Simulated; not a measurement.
# SbTiO3, B3LYP: a self-consistent calculation at fixed positions

Program: an electronic-structure code (development build), plane waves with its own PAW datasets. The cell is a known structure type with other elements put in, then strained and with its atoms displaced. It was generated, and needn't be a real material.

## Input

Lengths are in Å, energies in eV and positions fractional. Keys for the starting density, mixing and convergence are left out.

```yaml
crystal:
  lattice:
    - [3.975858, 0.020803, 0.028065]
    - [0.020803, 3.834509, 0.027284]
    - [0.028753, 0.027952, 3.917708]
  atoms:
    - { symbol: Sb, position: [0.009551, 0.993763, 0.000665] }
    - { symbol: Ti, position: [0.497367, 0.500567, 0.532061], spin: 1.0 }
    - { symbol: O, position: [0.496027, 0.493797, 0.066395] }
    - { symbol: O, position: [0.500545, 0.005993, 0.563344] }
    - { symbol: O, position: [0.005144, 0.496235, 0.570932] }
kpoints:
  mp_grid: { grid: [3, 3, 3], shift: [0, 0, 0] }
magnetization:
  spin_polarized: true
scf:
  occupations: { method: fermi_dirac }
hamiltonian:
  pseudopotentials: { kind: paw }
  xc: b3lyp
basis:
  ecutwfc: 420
```

## Result

The hybrid ran on the mesh above. Its free energy and density were then corrected to a 5×5×5 mesh, by adding the change that a BLYP run showed between the two meshes.

- Free energy: -10713.8320 eV per cell, -2142.7664 eV per atom (its zero depends on the PAW datasets)
- Valence electrons: 45
- k-points at the start of the run: 14
- Spin: collinear
- Total spin moment of the cell: about 0.7 μB

Electrons near each atom are the smooth valence density's integral over a sphere (radii in Å: Sb 1.40, Ti 1.40, O 0.95). The spheres may overlap, only waves up to 11 Å⁻¹ are summed, and the values aren't ionic charges. The spin moments are the program's own, from other spheres that don't overlap.

| Atom | Electrons | Spin moment, μB |
|---|---|---|
| Sb 1 | 12.67 | 0.13 |
| Ti 2 | 12.10 | 0.20 |
| O 3 | 5.75 | 0.00 |
| O 4 | 5.77 | 0.00 |
| O 5 | 5.73 | 0.00 |

Long-wave Fourier components of the smooth valence density, as its integral over the cell times exp(-iG·r), in electrons:

| h k l | d, Å | Re | Im |
|---|---|---|---|
| 1 0 0 | 3.975 | -3.19 | -1.06 |
| 0 0 1 | 3.917 | -2.54 | 3.73 |
| 0 1 0 | 3.834 | -3.14 | -0.08 |
| 1 0 1 | 2.810 | 11.1 | 0.18 |
| 1 1 0 | 2.774 | 10.6 | 0.42 |
| 1 0 -1 | 2.771 | 10.9 | -0.89 |
| 0 1 1 | 2.760 | 10.7 | 0.56 |
| 1 -1 0 | 2.745 | 10.5 | -0.63 |
| 0 1 -1 | 2.721 | 10.5 | 0.21 |
| 1 1 1 | 2.286 | 11.2 | -3.52 |
| 1 -1 -1 | 2.248 | 11.1 | 2.41 |
| 1 -1 1 | 2.248 | 10.9 | -4.17 |
| 1 1 -1 | 2.243 | 11.0 | 3.11 |
| 2 0 0 | 1.988 | 19.7 | -0.61 |

This state isn't known to be the ground state. A hybrid can settle in a wrong state on a partly filled d or f shell, so these values are doubtful.
